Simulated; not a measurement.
# Li2Nb2O5F, a composed functional: a self-consistent calculation at fixed positions

Program: an electronic-structure code (development build), plane waves with its own PAW datasets. The cell is a crystal's, with a point defect. It was generated, and needn't be a real material.

## Input

Lengths are in Å, energies in eV and positions fractional. Keys for the starting density, mixing and convergence are left out.

```yaml
crystal:
  lattice:
    - [2.653776, 4.573515, -0.03168]
    - [-2.615965, 4.551685, -0.004512]
    - [-2.653513, 1.490763, 4.832458]
  atoms:
    - { symbol: Li, position: [0.385873, 0.221568, 0.179113] }
    - { symbol: Li, position: [0.627025, 0.761372, 0.872955] }
    - { symbol: Nb, position: [0.141254, 0.696853, 0.45715] }
    - { symbol: Nb, position: [0.834017, 0.307391, 0.569543] }
    - { symbol: O, position: [0.52978, 0.236219, 0.699668] }
    - { symbol: O, position: [0.22859, 0.837135, 0.707641] }
    - { symbol: O, position: [0.929027, 0.534036, 0.666452] }
    - { symbol: O, position: [0.441696, 0.802262, 0.256927] }
    - { symbol: F, position: [0.802526, 0.114613, 0.317315] }
    - { symbol: O, position: [0.06063, 0.487214, 0.303276] }
kpoints:
  mp_grid: { grid: [3, 3, 2], shift: [0, 0, 0] }
magnetization:
  spin_polarized: false
scf:
  occupations: { method: gaussian, width: 0.1152 }
hamiltonian:
  pseudopotentials: { kind: paw }
  xc:
    exchange: pbe
    correlation: pbe
    exx: { coeff: 0.325, omega: 0.22 }
basis:
  ecutwfc: 420
```

## Result

The hybrid ran on the mesh above. Its free energy and density were then corrected to a 4×5×4 mesh, by adding the change that a PBE run showed between the two meshes.

- Free energy: -13170.3113 eV per cell, -1317.0311 eV per atom (its zero depends on the PAW datasets)
- Valence electrons: 69
- k-points at the start of the run: 10
- Spin: not polarised

Electrons near each atom are the smooth valence density's integral over a sphere (radii in Å: Li 1.40, Nb 1.40, O 0.95, F 0.96). The spheres may overlap, only waves up to 11 Å⁻¹ are summed, and the values aren't ionic charges.

| Atom | Electrons |
|---|---|
| Li 1 | 3.19 |
| Li 2 | 2.91 |
| Nb 3 | 12.76 |
| Nb 4 | 12.16 |
| O 5 | 5.86 |
| O 6 | 5.79 |
| O 7 | 6.00 |
| O 8 | 5.73 |
| F 9 | 6.97 |
| O 10 | 5.84 |

Long-wave Fourier components of the smooth valence density, as its integral over the cell times exp(-iG·r), in electrons:

| h k l | d, Å | Re | Im |
|---|---|---|---|
| 0 0 1 | 4.825 | -25.8 | -0.17 |
| 1 1 0 | 4.361 | 7.64 | 1.82 |
| 1 0 0 | 4.350 | 9.17 | 0.71 |
| 0 1 1 | 4.344 | 10.5 | -1.53 |
| 1 0 -1 | 3.893 | -10.2 | -0.70 |
| 1 1 1 | 3.846 | -6.29 | -1.40 |
| 0 1 0 | 3.842 | -5.88 | 1.11 |
| 1 1 -1 | 2.846 | -10.8 | -4.10 |
| 0 1 2 | 2.838 | -12.2 | 3.90 |
| 1 0 1 | 2.821 | -13.0 | -2.19 |
| 2 1 0 | 2.644 | 3.37 | 2.42 |
| 1 -1 -1 | 2.635 | 1.87 | 1.91 |
| 1 2 1 | 2.625 | 1.67 | -2.08 |
| 1 0 -2 | 2.461 | 4.97 | -0.04 |

This state isn't known to be the ground state.
